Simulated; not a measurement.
# Li4O8Sc4, a composed functional: a self-consistent calculation at fixed positions

Program: an electronic-structure code (development build), plane waves with its own PAW datasets. The cell is a known structure type with other elements put in, at an estimated volume. It was generated, and needn't be a real material.

## Input

Lengths are in Å, energies in eV and positions fractional. Keys for the starting density, mixing and convergence are left out.

```yaml
crystal:
  lattice:
    - [5.422893, 0.0, 0.0]
    - [0.0, 6.399919, 0.0]
    - [0.0, 0.0, 5.030877]
  atoms:
    - { symbol: Li, position: [0.418, 0.128, 0.51] }
    - { symbol: Li, position: [0.582, 0.872, 0.01] }
    - { symbol: Li, position: [0.082, 0.628, 0.01] }
    - { symbol: Li, position: [0.918, 0.372, 0.51] }
    - { symbol: O, position: [0.0682, 0.1117, 0.3695] }
    - { symbol: O, position: [0.9318, 0.8883, 0.8695] }
    - { symbol: O, position: [0.4318, 0.6117, 0.8695] }
    - { symbol: O, position: [0.5682, 0.3883, 0.3695] }
    - { symbol: Sc, position: [0.08226, 0.12627, 0.0] }
    - { symbol: Sc, position: [0.91774, 0.87373, 0.5] }
    - { symbol: Sc, position: [0.41774, 0.62627, 0.5] }
    - { symbol: Sc, position: [0.58226, 0.37373, 0.0] }
    - { symbol: O, position: [0.4069, 0.1376, 0.8937] }
    - { symbol: O, position: [0.5931, 0.8624, 0.3937] }
    - { symbol: O, position: [0.0931, 0.6376, 0.3937] }
    - { symbol: O, position: [0.9069, 0.3624, 0.8937] }
kpoints:
  mp_grid: { grid: [4, 3, 4], shift: [0.0, 0.0, 0.0] }
magnetization:
  spin_polarized: false
scf:
  occupations: { method: fermi_dirac, width: 0.0307 }
  lower_state_search: "off"
hamiltonian:
  pseudopotentials: { kind: paw }
  xc: { exchange: { pbe: 0.46, b88: 0.54 }, correlation: lda }
basis:
  ecutwfc: 420
```

## Result

- Free energy: -14104.6975 eV per cell, -881.5436 eV per atom (its zero depends on the PAW datasets)
- Energy extrapolated to zero smearing: -14104.6975 eV per cell
- Valence electrons: 104
- k-points at the start of the run: 18
- Spin: not polarised

Electrons near each atom are the smooth valence density's integral over a sphere (radii in Å: Li 1.40, O 0.95, Sc 1.40). The spheres may overlap, only waves up to 11 Å⁻¹ are summed, and the values aren't ionic charges.

| Atom | Electrons |
|---|---|
| Li 1 | 3.54 |
| Li 2 | 3.54 |
| Li 3 | 3.54 |
| Li 4 | 3.54 |
| O 5 | 5.88 |
| O 6 | 5.88 |
| O 7 | 5.88 |
| O 8 | 5.88 |
| Sc 9 | 11.31 |
| Sc 10 | 11.31 |
| Sc 11 | 11.31 |
| Sc 12 | 11.31 |
| O 13 | 5.89 |
| O 14 | 5.89 |
| O 15 | 5.89 |
| O 16 | 5.89 |

Long-wave Fourier components of the smooth valence density, as the integral over the cell of the density times exp(-iG·r), in electrons:

| h k l | d, Å | Re | Im |
|---|---|---|---|
| 1 1 0 | 4.137 | 17.2 | 0.00 |
| 1 -1 0 | 4.137 | 17.2 | 0.00 |
| 0 1 1 | 3.955 | 0.38 | -19.1 |
| 0 1 -1 | 3.955 | -0.38 | -19.1 |
| 0 2 0 | 3.200 | -0.56 | 0.00 |
| 1 1 1 | 3.196 | -0.05 | -7.93 |
| 1 1 -1 | 3.196 | 0.05 | -7.93 |
| 1 -1 1 | 3.196 | -0.05 | -7.93 |
| 1 -1 -1 | 3.196 | 0.05 | -7.93 |
| 1 2 0 | 2.756 | -32.2 | 0.00 |
| 1 -2 0 | 2.756 | 32.2 | 0.00 |
| 2 0 0 | 2.711 | 33.9 | 0.00 |
| 0 0 2 | 2.515 | 31.4 | 31.3 |
| 2 1 0 | 2.497 | -5.54 | 0.00 |

This state isn't known to be the ground state.
